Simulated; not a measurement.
# CrF6Mg, a composed functional: a self-consistent calculation at fixed positions

Program: an electronic-structure code (development build), plane waves with its own PAW datasets. The cell is strained, with displaced atoms. It was generated, and needn't be a real material.

## Input

Lengths are in Å, energies in eV and positions fractional. Keys for the starting density, mixing and convergence are left out.

```yaml
crystal:
  lattice:
    - [5.213645, 0.030842, -0.006764]
    - [-2.580112, 4.42404, 0.003389]
    - [-0.023627, -2.95963, 4.388901]
  atoms:
    - { symbol: Cr, position: [0.995622, 0.99922, 0.983609] }
    - { symbol: F, position: [0.209215, 0.882959, 0.732795] }
    - { symbol: F, position: [0.85398, 0.052539, 0.734761] }
    - { symbol: F, position: [0.662658, 0.519029, 0.771059] }
    - { symbol: F, position: [0.730544, 0.100415, 0.245078] }
    - { symbol: F, position: [0.165123, 0.922272, 0.28101] }
    - { symbol: F, position: [0.380183, 0.521471, 0.259808] }
    - { symbol: Mg, position: [0.483516, 0.015561, 0.497934] }
kpoints:
  mp_grid: { grid: [4, 5, 4], shift: [0.0, 0.5, 0.5] }
magnetization:
  spin_polarized: false
scf:
  occupations: { method: methfessel_paxton, width: 0.073 }
  lower_state_search: "off"
hamiltonian:
  pseudopotentials: { kind: paw }
  xc: { exchange: { rpw86: 0.44, pbe: 0.56 }, correlation: pbe }
basis:
  ecutwfc: 420
```

## Result

- Free energy: -10188.5339 eV per cell, -1273.5667 eV per atom (its zero depends on the PAW datasets)
- Energy extrapolated to zero smearing: -10188.5294 eV per cell
- Valence electrons: 66
- k-points at the start of the run: 40
- Spin: not polarised

Electrons near each atom are the smooth valence density's integral over a sphere (radii in Å: Cr 1.40, F 0.96, Mg 1.40). The spheres may overlap, only waves up to 11 Å⁻¹ are summed, and the values aren't ionic charges.

| Atom | Electrons |
|---|---|
| Cr 1 | 14.58 |
| F 2 | 6.73 |
| F 3 | 6.74 |
| F 4 | 6.73 |
| F 5 | 6.69 |
| F 6 | 6.75 |
| F 7 | 6.68 |
| Mg 8 | 10.60 |

Long-wave Fourier components of the smooth valence density, as its integral over the cell times exp(-iG·r), in electrons:

| h k l | d, Å | Re | Im |
|---|---|---|---|
| 0 0 1 | 4.389 | 0.96 | 0.81 |
| 1 0 0 | 4.271 | 2.81 | 0.19 |
| 1 -1 0 | 4.238 | 5.88 | -2.76 |
| 0 1 -1 | 4.207 | 3.26 | -1.03 |
| 1 0 -1 | 3.730 | 23.7 | -1.93 |
| 1 -1 1 | 3.696 | 25.1 | 6.27 |
| 0 1 0 | 3.681 | 26.0 | 2.21 |
| 1 0 1 | 2.658 | 7.74 | 7.40 |
| 1 -1 -1 | 2.654 | 8.79 | -1.54 |
| 0 1 -2 | 2.644 | 9.00 | -2.62 |
| 2 -1 0 | 2.607 | 1.58 | 0.76 |
| 1 1 -1 | 2.587 | 4.12 | -0.36 |
| 1 -2 1 | 2.561 | 0.49 | 5.85 |
| 1 0 -2 | 2.277 | 0.36 | -1.74 |

This state isn't known to be the ground state.
